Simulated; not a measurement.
# F4Y2, RPBE: a self-consistent calculation at fixed positions

Program: an electronic-structure code (development build), plane waves with its own PAW datasets. The cell is a known structure type with other elements put in, at an estimated volume. It was generated, and needn't be a real material.

## Input

Lengths are in Å, energies in eV and positions fractional. Keys for the starting density, mixing and convergence are left out.

```yaml
crystal:
  lattice:
    - [-2.07958, 3.326459, 3.525341]
    - [4.159159, 0.0, 0.0]
    - [2.07958, 3.326459, -3.525341]
  atoms:
    - { symbol: F, position: [0.214, 0.162, 0.89] }
    - { symbol: F, position: [0.61, 0.162, 0.286] }
    - { symbol: F, position: [0.786, 0.838, 0.11] }
    - { symbol: F, position: [0.39, 0.838, 0.714] }
    - { symbol: "Y", position: [0.796, 0.546, 0.704] }
    - { symbol: "Y", position: [0.204, 0.454, 0.296] }
kpoints:
  mp_grid: { grid: [4, 5, 4], shift: [0.5, 0.5, 0.5] }
magnetization:
  spin_polarized: false
scf:
  occupations: { method: gaussian, width: 0.0116 }
  lower_state_search: "off"
hamiltonian:
  pseudopotentials: { kind: paw }
  xc: rpbe
basis:
  ecutwfc: 420
```

## Result

- Free energy: -10955.6699 eV per cell, -1825.9450 eV per atom (its zero depends on the PAW datasets)
- Energy extrapolated to zero smearing: -10955.6696 eV per cell
- Valence electrons: 50
- k-points at the start of the run: 26
- Spin: not polarised

Electrons near each atom are the smooth valence density's integral over a sphere (radii in Å: F 0.96, Y 1.40). The spheres may overlap, only waves up to 11 Å⁻¹ are summed, and the values aren't ionic charges.

| Atom | Electrons |
|---|---|
| F 1 | 6.64 |
| F 2 | 6.64 |
| F 3 | 6.64 |
| F 4 | 6.64 |
| Y 5 | 8.63 |
| Y 6 | 8.63 |

Long-wave Fourier components of the smooth valence density, as its integral over the cell times exp(-iG·r), in electrons:

| h k l | d, Å | Re | Im |
|---|---|---|---|
| 1 0 0 | 4.839 | -2.68 | 0.00 |
| 0 0 1 | 4.839 | 2.68 | 0.00 |
| 0 1 0 | 3.582 | 0.60 | 0.00 |
| 1 -1 -1 | 3.582 | 0.61 | 0.00 |
| 1 0 -1 | 3.525 | -0.43 | 0.00 |
| 1 0 1 | 3.326 | 7.05 | 0.00 |
| 1 1 0 | 2.493 | -10.2 | 0.00 |
| 2 -1 -1 | 2.493 | -10.2 | 0.00 |
| 0 1 -1 | 2.493 | 10.2 | 0.00 |
| 1 -1 -2 | 2.493 | 10.2 | 0.00 |
| 0 1 2 | 2.438 | 15.6 | 0.00 |
| 1 1 1 | 2.438 | 15.6 | 0.00 |
| 1 -1 1 | 2.438 | 15.6 | 0.00 |
| 2 -1 0 | 2.438 | 15.6 | 0.00 |

This state isn't known to be the ground state.
